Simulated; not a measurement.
# SeRb2, PBE: a self-consistent calculation at fixed positions

Program: an electronic-structure code (development build), plane waves with its own PAW datasets. The cell is strained, with displaced atoms. It was generated, and needn't be a real material.

## Input

Lengths are in Å, energies in eV and positions fractional. Keys for the starting density, mixing and convergence are left out.

```yaml
crystal:
  lattice:
    - [-0.177224, 4.076495, 4.078825]
    - [3.983293, -0.215325, 4.116925]
    - [3.762313, 3.893616, 0.005655]
  atoms:
    - { symbol: Se, position: [0.052175, 0.936305, 0.9709] }
    - { symbol: Rb, position: [0.250768, 0.282758, 0.204254] }
    - { symbol: Rb, position: [0.721455, 0.836222, 0.722319] }
kpoints:
  mp_grid: { grid: [4, 4, 4], shift: [0.0, 0.5, 0.5] }
magnetization:
  spin_polarized: false
scf:
  occupations: { method: fermi_dirac }
  lower_state_search: "off"
hamiltonian:
  pseudopotentials: { kind: paw }
  xc: pbe
basis:
  ecutwfc: 420
```

## Result

- Free energy: -12006.6694 eV per cell, -4002.2231 eV per atom (its zero depends on the PAW datasets)
- Energy extrapolated to zero smearing: -12006.6694 eV per cell
- Valence electrons: 34
- k-points at the start of the run: 32
- Spin: not polarised

Electrons near each atom are the smooth valence density's integral over a sphere (radii in Å: Se 1.40, Rb 1.40). The spheres may overlap, only waves up to 11 Å⁻¹ are summed, and the values aren't ionic charges.

| Atom | Electrons |
|---|---|
| Se 1 | 15.00 |
| Rb 2 | 7.47 |
| Rb 3 | 7.49 |

Long-wave Fourier components of the smooth valence density, as the integral over the cell of the density times exp(-iG·r), in electrons:

| h k l | d, Å | Re | Im |
|---|---|---|---|
| 0 1 0 | 4.856 | 14.9 | 4.71 |
| 1 0 0 | 4.797 | 12.0 | -4.60 |
| 1 1 1 | 4.520 | 11.6 | 3.54 |
| 0 0 1 | 4.510 | 14.1 | 2.63 |
| 1 1 0 | 4.095 | 2.11 | 4.13 |
| 1 0 1 | 4.077 | 2.10 | -5.40 |
| 0 1 1 | 3.947 | 0.01 | 8.54 |
| 1 -1 0 | 2.987 | 15.3 | -3.63 |
| 0 1 -1 | 2.900 | 16.9 | -2.24 |
| 2 1 1 | 2.879 | 18.4 | -0.50 |
| 1 2 1 | 2.857 | 15.1 | 3.27 |
| 1 0 -1 | 2.827 | 16.6 | -6.18 |
| 1 1 2 | 2.706 | 16.1 | 5.51 |
| 1 -1 1 | 2.531 | 7.09 | -5.81 |

This state isn't known to be the ground state.
